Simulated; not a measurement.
# O2Eu2Cl2, PBE: a self-consistent calculation at fixed positions

Program: an electronic-structure code (development build), plane waves with its own PAW datasets. The cell is strained, with displaced atoms. It was generated, and needn't be a real material.

## Input

Lengths are in Å, energies in eV and positions fractional. Keys for the starting density, mixing and convergence are left out.

```yaml
crystal:
  lattice:
    - [4.051166, -0.014722, 0.027524]
    - [-0.014722, 4.060683, -0.007088]
    - [0.046479, -0.01197, 6.877195]
  atoms:
    - { symbol: O, position: [0.988331, 0.013765, 0.003989] }
    - { symbol: O, position: [0.500506, 0.476976, 0.987467] }
    - { symbol: Eu, position: [0.997906, 0.530624, 0.165506], spin: 7, spin_axis: [-0.49506, 0.54644, 0.67551] }
    - { symbol: Eu, position: [0.470671, 0.983305, 0.828719], spin: 7, spin_axis: [-0.33818, -0.91837, -0.20549] }
    - { symbol: Cl, position: [0.012968, 0.490417, 0.633391] }
    - { symbol: Cl, position: [0.475982, 0.025198, 0.371229] }
kpoints:
  mp_grid: { grid: [5, 5, 3], shift: [0.5, 0.0, 0.0] }
magnetization:
  noncollinear: true
  spin_orbit: false
scf:
  occupations: { method: fermi_dirac }
hamiltonian:
  pseudopotentials: { kind: paw }
  xc: pbe
basis:
  ecutwfc: 420
```

## Result

- Free energy: -20837.3077 eV per cell, -3472.8846 eV per atom (its zero depends on the PAW datasets)
- Energy extrapolated to zero smearing: -20837.1540 eV per cell
- Valence electrons: 60
- k-points at the start of the run: 38
- Spin: spinor wavefunctions
- Total spin moment of the cell: about (-9.8, -3.7, 5.9) μB

Electrons near each atom are the smooth valence density's integral over a sphere (radii in Å: O 0.95, Eu 1.40, Cl 1.28). The spheres may overlap, only waves up to 11 Å⁻¹ are summed, and the values aren't ionic charges. The spin moments are the program's own, under a smooth weight round each atom that overlaps its neighbours', so an atom can show some of a neighbour's spin and they needn't add up to the total.

| Atom | Electrons | Spin moment (x, y, z), μB |
|---|---|---|
| O 1 | 5.67 | 0.03, 0.01, -0.02 |
| O 2 | 5.66 | 0.05, 0.02, -0.03 |
| Eu 3 | 14.70 | -4.84, -1.81, 2.91 |
| Eu 4 | 14.72 | -4.83, -1.82, 2.90 |
| Cl 5 | 6.22 | 0.03, 0.01, -0.02 |
| Cl 6 | 6.22 | 0.03, 0.01, -0.02 |

Long-wave Fourier components of the smooth valence density, as the integral over the cell of the density times exp(-iG·r), in electrons:

| h k l | d, Å | Re | Im |
|---|---|---|---|
| 0 0 1 | 6.877 | 17.6 | 0.70 |
| 0 1 0 | 4.061 | 0.14 | 1.27 |
| 1 0 0 | 4.051 | 0.23 | -2.77 |
| 1 0 1 | 3.511 | 2.18 | -12.8 |
| 0 1 -1 | 3.502 | -0.81 | -10.8 |
| 0 1 1 | 3.491 | 0.24 | 13.0 |
| 1 0 -1 | 3.470 | -1.17 | 13.1 |
| 0 0 2 | 3.438 | -1.95 | 0.14 |
| 1 -1 0 | 2.878 | -16.0 | -3.11 |
| 1 1 0 | 2.857 | -15.7 | -0.32 |
| 1 -1 1 | 2.667 | 1.97 | -1.03 |
| 1 1 1 | 2.646 | 7.39 | 0.30 |
| 1 -1 -1 | 2.644 | 5.49 | -0.63 |
| 1 0 2 | 2.639 | 1.92 | -19.8 |

This state isn't known to be the ground state.
